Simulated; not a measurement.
# Pd2S2, r2SCANh: a self-consistent calculation at fixed positions

Program: an electronic-structure code (development build), plane waves with its own PAW datasets. The cell is a known structure type with other elements put in, at an estimated volume. It was generated, and needn't be a real material.

## Input

Lengths are in Å, energies in eV and positions fractional. Keys for the starting density, mixing and convergence are left out.

```yaml
crystal:
  lattice:
    - [3.476138, 0.0, 0.0]
    - [0.0, 3.476138, 0.0]
    - [0.0, 0.0, 6.178712]
  atoms:
    - { symbol: Pd, position: [0.0, 0.5, 0.19] }
    - { symbol: Pd, position: [0.5, 0.0, 0.81] }
    - { symbol: S, position: [0.0, 0.5, 0.69] }
    - { symbol: S, position: [0.5, 0.0, 0.31] }
kpoints:
  mp_grid: { grid: [4, 4, 2], shift: [0, 0, 0] }
magnetization:
  spin_polarized: false
scf:
  occupations: { method: cold, width: 0.1464 }
hamiltonian:
  pseudopotentials: { kind: paw }
  xc: r2scanh
basis:
  ecutwfc: 500
```

## Result

The hybrid ran on the mesh above. Its free energy and density were then corrected to a 5×5×3 mesh, by adding the change that an r2SCAN run showed between the two meshes.

- Free energy: -15781.5505 eV per cell, -3945.3876 eV per atom (its zero depends on the PAW datasets)
- Valence electrons: 48
- k-points at the start of the run: 12
- Spin: not polarised

Electrons near each atom are the smooth valence density's integral over a sphere (radii in Å: Pd 1.40, S 1.32). The spheres may overlap, only waves up to 11 Å⁻¹ are summed, and the values aren't ionic charges.

| Atom | Electrons |
|---|---|
| Pd 1 | 17.08 |
| Pd 2 | 17.08 |
| S 3 | 5.14 |
| S 4 | 5.14 |

Long-wave Fourier components of the smooth valence density, as the integral over the cell of the density times exp(-iG·r), in electrons:

| h k l | d, Å | Re | Im |
|---|---|---|---|
| 0 0 1 | 6.179 | 8.18 | 0.00 |
| 0 0 2 | 3.089 | -21.2 | 0.00 |
| 0 1 1 | 3.030 | 0.00 | 17.0 |
| 0 1 -1 | 3.030 | 0.00 | -17.0 |
| 1 0 1 | 3.030 | 0.00 | -17.0 |
| 1 0 -1 | 3.030 | 0.00 | 17.0 |
| 1 1 0 | 2.458 | -22.6 | 0.00 |
| 1 -1 0 | 2.458 | -22.6 | 0.00 |
| 0 1 2 | 2.309 | 0.00 | 14.2 |
| 0 1 -2 | 2.309 | 0.00 | -14.2 |
| 1 0 2 | 2.309 | 0.00 | -14.2 |
| 1 0 -2 | 2.309 | 0.00 | 14.2 |
| 1 1 1 | 2.284 | -5.56 | 0.00 |
| 1 1 -1 | 2.284 | -5.56 | 0.00 |

This state isn't known to be the ground state.
